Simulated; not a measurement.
# P2SH2, a composed functional: a self-consistent calculation at fixed positions

Program: an electronic-structure code (development build), plane waves with its own PAW datasets. The system is an isolated atom, molecule or cluster in a periodic box.

## Input

Lengths are in Å, energies in eV and positions fractional. Keys for the starting density, mixing and convergence are left out.

```yaml
crystal:
  lattice:
    - [12.707842, 0.0, 0.0]
    - [0.0, 11.866753, 0.0]
    - [0.0, 0.0, 15.70831]
  atoms:
    - { symbol: P, position: [0.518039776, 0.538391171, 0.569679889] }
    - { symbol: P, position: [0.568943509, 0.461608829, 0.477635108] }
    - { symbol: S, position: [0.540519814, 0.51398534, 0.350448179] }
    - { symbol: H, position: [0.53719456, 0.512911762, 0.651280257] }
    - { symbol: H, position: [0.431056491, 0.483117367, 0.348719743] }
kpoints:
  mp_grid: { grid: [1, 1, 1], shift: [0.0, 0.0, 0.0] }
magnetization:
  spin_polarized: false
scf:
  occupations: { method: fermi_dirac }
  lower_state_search: "off"
hamiltonian:
  pseudopotentials: { kind: paw }
  xc: { exchange: r2scan, correlation: pbe }
basis:
  ecutwfc: 500
```

## Result

- Free energy: -2453.2718 eV per cell, -490.6544 eV per atom (its zero depends on the PAW datasets)
- Energy extrapolated to zero smearing: -2453.2716 eV per cell
- Valence electrons: 18
- k-points at the start of the run: 1
- Spin: not polarised

Electrons near each atom are the smooth valence density's integral over a sphere (radii in Å: P 1.39, S 1.32, H 0.66). The spheres may overlap, only waves up to 11 Å⁻¹ are summed, and the values aren't ionic charges.

| Atom | Electrons |
|---|---|
| P 1 | 5.16 |
| P 2 | 5.02 |
| S 3 | 5.46 |
| H 4 | 0.78 |
| H 5 | 0.67 |

Long-wave Fourier components of the smooth valence density, as its integral over the cell times exp(-iG·r), in electrons:

| h k l | d, Å | Re | Im |
|---|---|---|---|
| 0 0 1 | 15.708 | -13.8 | -3.37 |
| 1 0 0 | 12.708 | -16.3 | 3.83 |
| 0 1 0 | 11.867 | -16.6 | 0.51 |
| 1 0 1 | 9.880 | 13.2 | -0.11 |
| 1 0 -1 | 9.880 | 11.6 | -6.11 |
| 0 1 1 | 9.469 | 12.2 | 2.99 |
| 0 1 -1 | 9.469 | 13.0 | -3.41 |
| 1 1 0 | 8.673 | 15.3 | -4.10 |
| 1 -1 0 | 8.673 | 14.8 | -2.92 |
| 0 0 2 | 7.854 | 4.83 | 2.92 |
| 1 1 1 | 7.593 | -12.1 | 0.28 |
| 1 1 -1 | 7.593 | -11.3 | 6.00 |
| 1 -1 1 | 7.593 | -12.1 | -0.32 |
| 1 -1 -1 | 7.593 | -10.0 | 5.37 |

This state isn't known to be the ground state.
